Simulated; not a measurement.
# Tl2MnCl6, PBE: a self-consistent calculation at fixed positions

Program: an electronic-structure code (development build), plane waves with its own PAW datasets. The cell is a known structure type with other elements put in, then strained and with its atoms displaced. It was generated, and needn't be a real material.

## Input

Lengths are in Å, energies in eV and positions fractional. Keys for the starting density, mixing and convergence are left out.

```yaml
crystal:
  lattice:
    - [0.024754, 4.86074, 5.056301]
    - [4.64256, 0.037053, 5.044003]
    - [4.616847, 4.822729, 0.062765]
  atoms:
    - { symbol: Tl, position: [0.238421, 0.268446, 0.246117] }
    - { symbol: Tl, position: [0.742877, 0.757427, 0.750994] }
    - { symbol: Mn, position: [0.000972, 0.990638, 0.993546] }
    - { symbol: Cl, position: [0.218146, 0.764453, 0.239793] }
    - { symbol: Cl, position: [0.215106, 0.782542, 0.75836] }
    - { symbol: Cl, position: [0.782328, 0.227174, 0.769716] }
    - { symbol: Cl, position: [0.748161, 0.247565, 0.240489] }
    - { symbol: Cl, position: [0.239479, 0.226347, 0.762954] }
    - { symbol: Cl, position: [0.778954, 0.775018, 0.211081] }
kpoints:
  mp_grid: { grid: [3, 3, 3], shift: [0.0, 0.0, 0.0] }
magnetization:
  spin_polarized: false
scf:
  occupations: { method: fermi_dirac }
  lower_state_search: "off"
hamiltonian:
  pseudopotentials: { kind: paw }
  xc: pbe
basis:
  ecutwfc: 420
```

## Result

- Free energy: -33271.1853 eV per cell, -3696.7984 eV per atom (its zero depends on the PAW datasets)
- Energy extrapolated to zero smearing: -33271.0116 eV per cell
- Valence electrons: 83
- k-points at the start of the run: 14
- Spin: not polarised

Electrons near each atom are the smooth valence density's integral over a sphere (radii in Å: Tl 1.40, Mn 1.40, Cl 1.28). The spheres may overlap, only waves up to 11 Å⁻¹ are summed, and the values aren't ionic charges.

| Atom | Electrons |
|---|---|
| Tl 1 | 11.08 |
| Tl 2 | 11.08 |
| Mn 3 | 15.27 |
| Cl 4 | 6.21 |
| Cl 5 | 6.31 |
| Cl 6 | 6.27 |
| Cl 7 | 6.19 |
| Cl 8 | 6.18 |
| Cl 9 | 6.24 |

Long-wave Fourier components of the smooth valence density, as its integral over the cell times exp(-iG·r), in electrons:

| h k l | d, Å | Re | Im |
|---|---|---|---|
| 1 1 1 | 5.602 | 17.3 | 1.14 |
| 1 0 0 | 5.564 | 18.3 | 0.01 |
| 0 1 0 | 5.548 | 16.7 | 0.65 |
| 0 0 1 | 5.509 | 17.0 | 0.61 |
| 1 1 0 | 5.018 | 4.15 | 2.29 |
| 1 0 1 | 4.823 | 4.23 | 0.95 |
| 0 1 1 | 4.617 | 3.92 | 4.34 |
| 2 1 1 | 3.504 | 19.3 | 3.24 |
| 0 1 -1 | 3.451 | 18.9 | -1.79 |
| 1 2 1 | 3.416 | 18.5 | 0.86 |
| 1 0 -1 | 3.380 | 18.7 | 0.66 |
| 1 -1 0 | 3.336 | 18.7 | -0.45 |
| 1 1 2 | 3.335 | 18.3 | 2.27 |
| 2 2 1 | 3.012 | 9.46 | 1.72 |

This state isn't known to be the ground state.
